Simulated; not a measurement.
# Cl6C2H2, r2SCAN: a self-consistent calculation at fixed positions

Program: an electronic-structure code (development build), plane waves with its own PAW datasets. The cell is a known structure type with other elements put in, then strained and with its atoms displaced. It was generated, and needn't be a real material.

## Input

Lengths are in Å, energies in eV and positions fractional. Keys for the starting density, mixing and convergence are left out.

```yaml
crystal:
  lattice:
    - [5.95315, 0.007809, -0.016498]
    - [-2.969812, 5.263824, 0.05239]
    - [-0.018691, 0.057745, 6.882626]
  atoms:
    - { symbol: Cl, position: [0.714907, 0.639455, 0.00189] }
    - { symbol: Cl, position: [0.052131, 0.689132, 0.502993] }
    - { symbol: Cl, position: [0.364676, 0.059821, 0.991074] }
    - { symbol: Cl, position: [0.326152, 0.37423, 0.506001] }
    - { symbol: Cl, position: [0.944995, 0.307411, 0.001139] }
    - { symbol: Cl, position: [0.629304, 0.934581, 0.502368] }
    - { symbol: C, position: [0.660984, 0.317211, 0.077961] }
    - { symbol: C, position: [0.335095, 0.665046, 0.570743] }
    - { symbol: H, position: [0.667273, 0.347073, 0.228548] }
    - { symbol: H, position: [0.340328, 0.675686, 0.736995] }
kpoints:
  mp_grid: { grid: [4, 4, 3], shift: [0.5, 0.5, 0.0] }
magnetization:
  spin_polarized: false
scf:
  occupations: { method: fermi_dirac }
  lower_state_search: "off"
hamiltonian:
  pseudopotentials: { kind: paw }
  xc: r2scan
basis:
  ecutwfc: 500
```

## Result

- Free energy: -7038.8694 eV per cell, -703.8869 eV per atom (its zero depends on the PAW datasets)
- Energy extrapolated to zero smearing: -7038.8694 eV per cell
- Valence electrons: 52
- k-points at the start of the run: 24
- Spin: not polarised

Electrons near each atom are the smooth valence density's integral over a sphere (radii in Å: Cl 1.28, C 1.06, H 0.66). The spheres may overlap, only waves up to 11 Å⁻¹ are summed, and the values aren't ionic charges.

| Atom | Electrons |
|---|---|
| Cl 1 | 6.25 |
| Cl 2 | 6.28 |
| Cl 3 | 6.29 |
| Cl 4 | 6.30 |
| Cl 5 | 6.30 |
| Cl 6 | 6.34 |
| C 7 | 4.12 |
| C 8 | 4.13 |
| H 9 | 0.92 |
| H 10 | 0.81 |

Long-wave Fourier components of the smooth valence density, as its integral over the cell times exp(-iG·r), in electrons:

| h k l | d, Å | Re | Im |
|---|---|---|---|
| 0 0 1 | 6.882 | -0.02 | 0.52 |
| 0 1 0 | 5.267 | -5.02 | 0.40 |
| 1 0 0 | 5.189 | -4.87 | 0.46 |
| 1 -1 0 | 5.177 | -4.75 | -0.76 |
| 0 1 1 | 4.217 | -2.68 | -10.0 |
| 1 -1 -1 | 4.163 | 2.79 | -9.85 |
| 1 0 1 | 4.150 | 4.98 | 9.27 |
| 0 1 -1 | 4.149 | 3.99 | -10.3 |
| 1 0 -1 | 4.136 | -2.53 | 9.68 |
| 1 -1 1 | 4.111 | -3.62 | -9.66 |
| 0 0 2 | 3.441 | 25.6 | -4.81 |
| 1 1 0 | 3.028 | -4.28 | 0.47 |
| 1 -2 0 | 3.021 | -3.78 | 0.06 |
| 2 -1 0 | 2.977 | -3.41 | -0.31 |

This state isn't known to be the ground state.
